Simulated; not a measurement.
# PrHg5, a composed functional: a self-consistent calculation at fixed positions

Program: an electronic-structure code (development build), plane waves with its own PAW datasets. The cell is a known structure type with other elements put in, at an estimated volume. It was generated, and needn't be a real material.

## Input

Lengths are in Å, energies in eV and positions fractional. Keys for the starting density, mixing and convergence are left out.

```yaml
crystal:
  lattice:
    - [0.0, 4.06679157, 4.06679157]
    - [4.06679157, 0.0, 4.06679157]
    - [4.06679157, 4.06679157, 0.0]
  atoms:
    - { symbol: Pr, position: [0.0, 0.0, 0.0] }
    - { symbol: Hg, position: [0.625, 0.625, 0.625] }
    - { symbol: Hg, position: [0.125, 0.625, 0.625] }
    - { symbol: Hg, position: [0.625, 0.625, 0.125] }
    - { symbol: Hg, position: [0.625, 0.125, 0.625] }
    - { symbol: Hg, position: [0.25, 0.25, 0.25] }
kpoints:
  mp_grid: { grid: [4, 4, 4], shift: [0.0, 0.0, 0.0] }
magnetization:
  spin_polarized: false
scf:
  occupations: { method: fermi_dirac, width: 0.0434 }
  lower_state_search: "off"
hamiltonian:
  pseudopotentials: { kind: paw }
  xc: { exchange: { rpw86: 0.21, rpbe: 0.79 }, correlation: pbe }
basis:
  ecutwfc: 420
```

## Result

- Free energy: -76163.6276 eV per cell, -12693.9379 eV per atom (its zero depends on the PAW datasets)
- Energy extrapolated to zero smearing: -76163.5520 eV per cell
- Valence electrons: 113
- k-points at the start of the run: 8
- Spin: not polarised

Electrons near each atom are the smooth valence density's integral over a sphere (radii in Å: Pr 1.40, Hg 1.40). The spheres may overlap, only waves up to 11 Å⁻¹ are summed, and the values aren't ionic charges.

| Atom | Electrons |
|---|---|
| Pr 1 | 10.39 |
| Hg 2 | 18.73 |
| Hg 3 | 18.73 |
| Hg 4 | 18.73 |
| Hg 5 | 18.73 |
| Hg 6 | 18.56 |

Long-wave Fourier components of the smooth valence density, as its integral over the cell times exp(-iG·r), in electrons:

| h k l | d, Å | Re | Im |
|---|---|---|---|
| 0 0 1 | 4.696 | -14.2 | 6.70 |
| 0 1 0 | 4.696 | -14.2 | 6.70 |
| 1 0 0 | 4.696 | -14.2 | 6.70 |
| 1 1 1 | 4.696 | -14.2 | -6.70 |
| 0 1 1 | 4.067 | -7.46 | 0.00 |
| 1 0 1 | 4.067 | -7.46 | 0.00 |
| 1 1 0 | 4.067 | -7.46 | 0.00 |
| 0 1 -1 | 2.876 | 17.3 | 0.00 |
| 1 0 -1 | 2.876 | 17.3 | 0.00 |
| 1 1 2 | 2.876 | 17.3 | 0.00 |
| 1 2 1 | 2.876 | 17.3 | 0.00 |
| 1 -1 0 | 2.876 | 17.3 | 0.00 |
| 2 1 1 | 2.876 | 17.3 | 0.00 |
| 0 1 2 | 2.452 | 18.5 | 24.7 |

This state isn't known to be the ground state.
